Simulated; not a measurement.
# Bi2O4HoBr, r2SCAN +U: a self-consistent calculation at fixed positions

Program: an electronic-structure code (development build), plane waves with its own PAW datasets. The cell is strained, with displaced atoms. It was generated, and needn't be a real material.

## Input

Lengths are in Å, energies in eV and positions fractional. Keys for the starting density, mixing and convergence are left out.

```yaml
crystal:
  lattice:
    - [3.818478, 0.002211, -0.002142]
    - [0.002211, 3.811524, 0.011581]
    - [-0.005067, 0.02739, 9.014498]
  atoms:
    - { symbol: Bi, position: [0.492397, 0.507819, 0.725512], spin: 0.0 }
    - { symbol: Bi, position: [0.503254, 0.504249, 0.275962], spin: 0.0 }
    - { symbol: O, position: [0.491215, 0.000649, 0.851806], spin: 0.0 }
    - { symbol: O, position: [0.004549, 0.489674, 0.839759], spin: 0.0 }
    - { symbol: O, position: [0.510935, 0.981733, 0.151366], spin: 0.0 }
    - { symbol: O, position: [0.002418, 0.504031, 0.160587], spin: 0.0 }
    - { symbol: Ho, position: [0.00474, 0.014722, 0.00433], spin: 4.0 }
    - { symbol: Br, position: [0.998018, 0.999205, 0.499568], spin: 0.0 }
kpoints:
  mp_grid: { grid: [5, 5, 2], shift: [0.5, 0.5, 0.0] }
magnetization:
  spin_polarized: true
scf:
  occupations: { method: gaussian, width: 0.0111 }
hamiltonian:
  pseudopotentials: { kind: paw }
  xc: r2scan
  hubbard:
    projectors: atomic
    sites: [{ species: Ho, l: f, u_eff: 6.42 }]
    double_counting: amf
basis:
  ecutwfc: 500
```

## Result

- Free energy: -41234.1196 eV per cell, -5154.2649 eV per atom (its zero depends on the PAW datasets)
- Energy extrapolated to zero smearing: -41234.1196 eV per cell
- Valence electrons: 82
- k-points at the start of the run: 26
- Spin: collinear, with every site's spin moment under 0.01 μB

Electrons near each atom are the smooth valence density's integral over a sphere (radii in Å: Bi 1.40, O 0.95, Ho 1.40, Br 1.40). The spheres may overlap, only waves up to 11 Å⁻¹ are summed, and the values aren't ionic charges.

| Atom | Electrons |
|---|---|
| Bi 1 | 12.80 |
| Bi 2 | 12.81 |
| O 3 | 5.76 |
| O 4 | 5.78 |
| O 5 | 5.78 |
| O 6 | 5.78 |
| Ho 7 | 18.83 |
| Br 8 | 6.14 |

Eigenvalues of the Hubbard occupation matrices (spin up; spin down):

- Ho 7 4f: 0.00 0.01 1.00 1.00 1.00 1.00 1.00; 0.01 0.02 1.00 1.00 1.00 1.00 1.00

Long-wave Fourier components of the smooth valence density, as its integral over the cell times exp(-iG·r), in electrons:

| h k l | d, Å | Re | Im |
|---|---|---|---|
| 0 0 1 | 9.014 | 22.1 | -0.59 |
| 0 0 2 | 4.507 | -7.00 | -0.60 |
| 1 0 0 | 3.818 | 0.33 | -0.82 |
| 0 1 0 | 3.812 | 0.25 | -0.32 |
| 0 1 1 | 3.518 | 15.2 | -1.70 |
| 1 0 -1 | 3.518 | 12.4 | -0.17 |
| 1 0 1 | 3.515 | 14.7 | -0.91 |
| 0 1 -1 | 3.503 | 14.0 | -0.82 |
| 0 0 3 | 3.005 | 0.04 | -0.93 |
| 0 1 2 | 2.919 | 32.3 | -2.55 |
| 1 0 -2 | 2.915 | 28.8 | 0.77 |
| 1 0 2 | 2.912 | 29.5 | -0.99 |
| 0 1 -2 | 2.902 | 30.4 | -1.05 |
| 1 1 0 | 2.699 | 11.7 | -2.21 |

A later search on this cell and these settings reached a state 1.5 meV per atom lower, so the state above isn't the ground state. An open f shell has many self-consistent states, and a run often ends in a higher one.
